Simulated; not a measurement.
# O10V4Li2, a composed functional: a self-consistent calculation at fixed positions

Program: an electronic-structure code (development build), plane waves with its own PAW datasets. The cell matches entry 1529744 of the Crystallography Open Database, at 1.000 times its volume per atom.

## Input

Lengths are in Å, energies in eV and positions fractional. Keys for the starting density, mixing and convergence are left out.

```yaml
crystal:
  lattice:
    - [-11.2423, 0.0, 0.0]
    - [0.0, -4.9527, 1.8009]
    - [0.0, 4.9527, 1.8009]
  atoms:
    - { symbol: O, position: [0.8731, 0.9536, 0.0464] }
    - { symbol: O, position: [0.1269, 0.0464, 0.9536] }
    - { symbol: O, position: [0.3731, 0.0464, 0.9536] }
    - { symbol: O, position: [0.6269, 0.9536, 0.0464] }
    - { symbol: V, position: [0.599, 0.794, 0.206], spin: 2.0 }
    - { symbol: V, position: [0.401, 0.206, 0.794], spin: 2.0 }
    - { symbol: V, position: [0.099, 0.206, 0.794], spin: 2.0 }
    - { symbol: V, position: [0.901, 0.794, 0.206], spin: -2.0 }
    - { symbol: O, position: [0.9271, 0.2374, 0.7626] }
    - { symbol: O, position: [0.0729, 0.7626, 0.2374] }
    - { symbol: O, position: [0.4271, 0.7626, 0.2374] }
    - { symbol: O, position: [0.5729, 0.2374, 0.7626] }
    - { symbol: Li, position: [0.25, 0.891, 0.109] }
    - { symbol: Li, position: [0.75, 0.109, 0.891] }
    - { symbol: O, position: [0.75, 0.7145, 0.2855] }
    - { symbol: O, position: [0.25, 0.2855, 0.7145] }
kpoints:
  mp_grid: { grid: [2, 5, 5], shift: [0.0, 0.0, 0.0] }
magnetization:
  spin_polarized: true
scf:
  occupations: { method: fermi_dirac, width: 0.0105 }
hamiltonian:
  pseudopotentials: { kind: paw }
  xc: { exchange: { rpbe: 0.12, slater: 0.88 }, correlation: pbesol }
basis:
  ecutwfc: 420
```

## Result

- Free energy: -17324.7140 eV per cell, -1082.7946 eV per atom (its zero depends on the PAW datasets)
- Energy extrapolated to zero smearing: -17324.7125 eV per cell
- Valence electrons: 118
- k-points at the start of the run: 18
- Spin: collinear
- Total spin moment of the cell: about 0.4 μB

Electrons near each atom are the smooth valence density's integral over a sphere (radii in Å: O 0.95, V 1.40, Li 1.40). The spheres may overlap, only waves up to 11 Å⁻¹ are summed, and the values aren't ionic charges. The spin moments are the program's own, from other spheres that don't overlap.

| Atom | Electrons | Spin moment, μB |
|---|---|---|
| O 1 | 5.65 | -0.01 |
| O 2 | 5.65 | -0.01 |
| O 3 | 5.65 | -0.01 |
| O 4 | 5.65 | -0.01 |
| V 5 | 14.13 | 0.07 |
| V 6 | 14.13 | 0.07 |
| V 7 | 14.13 | 0.08 |
| V 8 | 14.13 | 0.07 |
| O 9 | 5.72 | 0.00 |
| O 10 | 5.72 | 0.00 |
| O 11 | 5.72 | 0.00 |
| O 12 | 5.72 | 0.00 |
| Li 13 | 3.13 | 0.00 |
| Li 14 | 3.13 | 0.00 |
| O 15 | 5.68 | -0.01 |
| O 16 | 5.68 | -0.01 |

Long-wave Fourier components of the smooth valence density, as its integral over the cell times exp(-iG·r), in electrons:

| h k l | d, Å | Re | Im |
|---|---|---|---|
| 2 0 0 | 5.621 | 11.1 | 0.00 |
| 0 1 -1 | 4.953 | -48.1 | 0.00 |
| 1 1 -1 | 4.532 | -10.5 | 0.00 |
| 1 -1 1 | 4.532 | 10.5 | 0.00 |
| 2 1 -1 | 3.716 | -14.2 | 0.00 |
| 2 -1 1 | 3.716 | -14.2 | 0.00 |
| 0 0 1 | 3.385 | 30.3 | 0.00 |
| 0 1 0 | 3.385 | 30.3 | 0.00 |
| 1 0 1 | 3.241 | 21.5 | 0.00 |
| 1 0 -1 | 3.241 | -21.6 | 0.00 |
| 1 1 0 | 3.241 | -21.6 | 0.00 |
| 1 -1 0 | 3.241 | 21.5 | 0.00 |
| 3 1 -1 | 2.988 | -27.9 | 0.00 |
| 3 -1 1 | 2.988 | 27.9 | 0.00 |

This state isn't known to be the ground state.
